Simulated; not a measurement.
# Be5Cu5, a composed functional: a self-consistent calculation at fixed positions

Program: an electronic-structure code (development build), plane waves with its own PAW datasets. The cell is a slab in vacuum. It was generated, and needn't be a real material.

## Input

Lengths are in Å, energies in eV and positions fractional. Keys for the starting density, mixing and convergence are left out.

```yaml
crystal:
  lattice:
    - [2.806554, 0.0, 0.0]
    - [-0.059094, 3.838564, 0.0]
    - [0.0, 0.0, 20.337366]
  atoms:
    - { symbol: Be, position: [0.995744, 0.744474, 0.043936] }
    - { symbol: Be, position: [0.003587, 0.240702, 0.141452] }
    - { symbol: Be, position: [0.003318, 0.747296, 0.227578] }
    - { symbol: Be, position: [0.925739, 0.265091, 0.319442] }
    - { symbol: Be, position: [0.892438, 0.775576, 0.410853] }
    - { symbol: Cu, position: [0.524364, 0.262697, 0.044129] }
    - { symbol: Cu, position: [0.453535, 0.771801, 0.135984] }
    - { symbol: Cu, position: [0.494185, 0.275735, 0.227355] }
    - { symbol: Cu, position: [0.448479, 0.74459, 0.316806] }
    - { symbol: Cu, position: [0.436043, 0.302207, 0.407148] }
kpoints:
  mp_grid: { grid: [6, 5, 1], shift: [0.0, 0.0, 0.0] }
magnetization:
  spin_polarized: false
scf:
  occupations: { method: methfessel_paxton, width: 0.0389 }
  lower_state_search: "off"
hamiltonian:
  pseudopotentials: { kind: paw }
  xc: { exchange: r2scan, correlation: pbesol }
basis:
  ecutwfc: 500
```

## Result

- Free energy: -33645.6640 eV per cell, -3364.5664 eV per atom (its zero depends on the PAW datasets)
- Energy extrapolated to zero smearing: -33645.6641 eV per cell
- Valence electrons: 105
- k-points at the start of the run: 16
- Spin: not polarised

Electrons near each atom are the smooth valence density's integral over a sphere (radii in Å: Be 1.31, Cu 1.40). The spheres may overlap, only waves up to 11 Å⁻¹ are summed, and the values aren't ionic charges.

| Atom | Electrons |
|---|---|
| Be 1 | 1.81 |
| Be 2 | 2.14 |
| Be 3 | 2.17 |
| Be 4 | 2.15 |
| Be 5 | 1.81 |
| Cu 6 | 18.60 |
| Cu 7 | 18.93 |
| Cu 8 | 19.00 |
| Cu 9 | 18.95 |
| Cu 10 | 18.68 |

Long-wave Fourier components of the smooth valence density, as the integral over the cell of the density times exp(-iG·r), in electrons:

| h k l | d, Å | Re | Im |
|---|---|---|---|
| 0 0 1 | 20.337 | 10.7 | -72.4 |
| 0 0 2 | 10.169 | -10.6 | -2.69 |
| 0 0 3 | 6.779 | 10.6 | -20.4 |
| 0 0 4 | 5.084 | -8.72 | -6.34 |
| 0 0 5 | 4.067 | 9.12 | -9.48 |
| 0 1 0 | 3.839 | -7.35 | -14.2 |
| 0 1 1 | 3.772 | 2.57 | 3.59 |
| 0 1 -1 | 3.772 | 5.97 | -5.55 |
| 0 1 2 | 3.591 | 4.07 | -21.7 |
| 0 1 -2 | 3.591 | -5.05 | -10.2 |
| 0 0 6 | 3.390 | -7.51 | -9.83 |
| 0 1 3 | 3.340 | -10.8 | -2.47 |
| 0 1 -3 | 3.340 | 4.71 | -6.59 |
| 0 1 4 | 3.063 | 13.6 | -26.2 |

This state isn't known to be the ground state.
